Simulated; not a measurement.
# Te5Be2Rb, PBE: a self-consistent calculation at fixed positions

Program: an electronic-structure code (development build), plane waves with its own PAW datasets. The cell is a known structure type with other elements put in, at an estimated volume, with no exact symmetry. It was generated, and needn't be a real material.

## Input

Lengths are in Å, energies in eV and positions fractional. Keys for the starting density, mixing and convergence are left out.

```yaml
crystal:
  lattice:
    - [5.040915, 2.976295, 0.0]
    - [5.087674, -2.976295, 0.0]
    - [0.135568, -0.043675, -7.766482]
  atoms:
    - { symbol: Te, position: [0.323, 0.315, 0.2] }
    - { symbol: Te, position: [0.584, 0.916, 0.475] }
    - { symbol: Be, position: [0.695, 0.605, 0.587] }
    - { symbol: Te, position: [0.661, 0.673, 0.825] }
    - { symbol: Te, position: [0.034, 0.366, 0.533] }
    - { symbol: Be, position: [0.36, 0.26, 0.437] }
    - { symbol: Te, position: [0.47, 0.48, 0.53] }
    - { symbol: Rb, position: [0.0, 0.0, 0.0] }
kpoints:
  mp_grid: { grid: [4, 4, 3], shift: [0.5, 0.5, 0.5] }
magnetization:
  spin_polarized: false
scf:
  occupations: { method: fermi_dirac }
  lower_state_search: "off"
hamiltonian:
  pseudopotentials: { kind: paw }
  xc: pbe
basis:
  ecutwfc: 420
```

## Result

- Free energy: -38335.5831 eV per cell, -4791.9479 eV per atom (its zero depends on the PAW datasets)
- Energy extrapolated to zero smearing: -38335.4762 eV per cell
- Valence electrons: 93
- k-points at the start of the run: 24
- Spin: not polarised

Electrons near each atom are the smooth valence density's integral over a sphere (radii in Å: Te 1.40, Be 1.31, Rb 1.40). The spheres may overlap, only waves up to 11 Å⁻¹ are summed, and the values aren't ionic charges.

| Atom | Electrons |
|---|---|
| Te 1 | 14.39 |
| Te 2 | 14.76 |
| Be 3 | 5.64 |
| Te 4 | 14.38 |
| Te 5 | 14.75 |
| Be 6 | 5.70 |
| Te 7 | 14.71 |
| Rb 8 | 7.46 |

Long-wave Fourier components of the smooth valence density, as its integral over the cell times exp(-iG·r), in electrons:

| h k l | d, Å | Re | Im |
|---|---|---|---|
| 0 0 1 | 7.766 | -27.0 | 2.81 |
| 0 1 0 | 5.149 | -16.2 | -5.74 |
| 1 0 0 | 5.114 | -18.8 | 0.93 |
| 1 1 0 | 5.063 | -21.0 | -5.29 |
| 0 1 1 | 4.319 | -5.88 | -0.22 |
| 1 0 1 | 4.279 | -5.78 | 1.22 |
| 1 1 1 | 4.276 | 31.7 | 5.77 |
| 0 1 -1 | 4.265 | 29.7 | 12.6 |
| 1 0 -1 | 4.264 | 31.0 | -1.37 |
| 1 1 -1 | 4.208 | -7.77 | -2.57 |
| 0 0 2 | 3.883 | 22.7 | -2.94 |
| 0 1 2 | 3.121 | -13.1 | 6.61 |
| 1 1 2 | 3.108 | 12.6 | -7.15 |
| 1 0 2 | 3.099 | -11.4 | -1.50 |

This state isn't known to be the ground state.
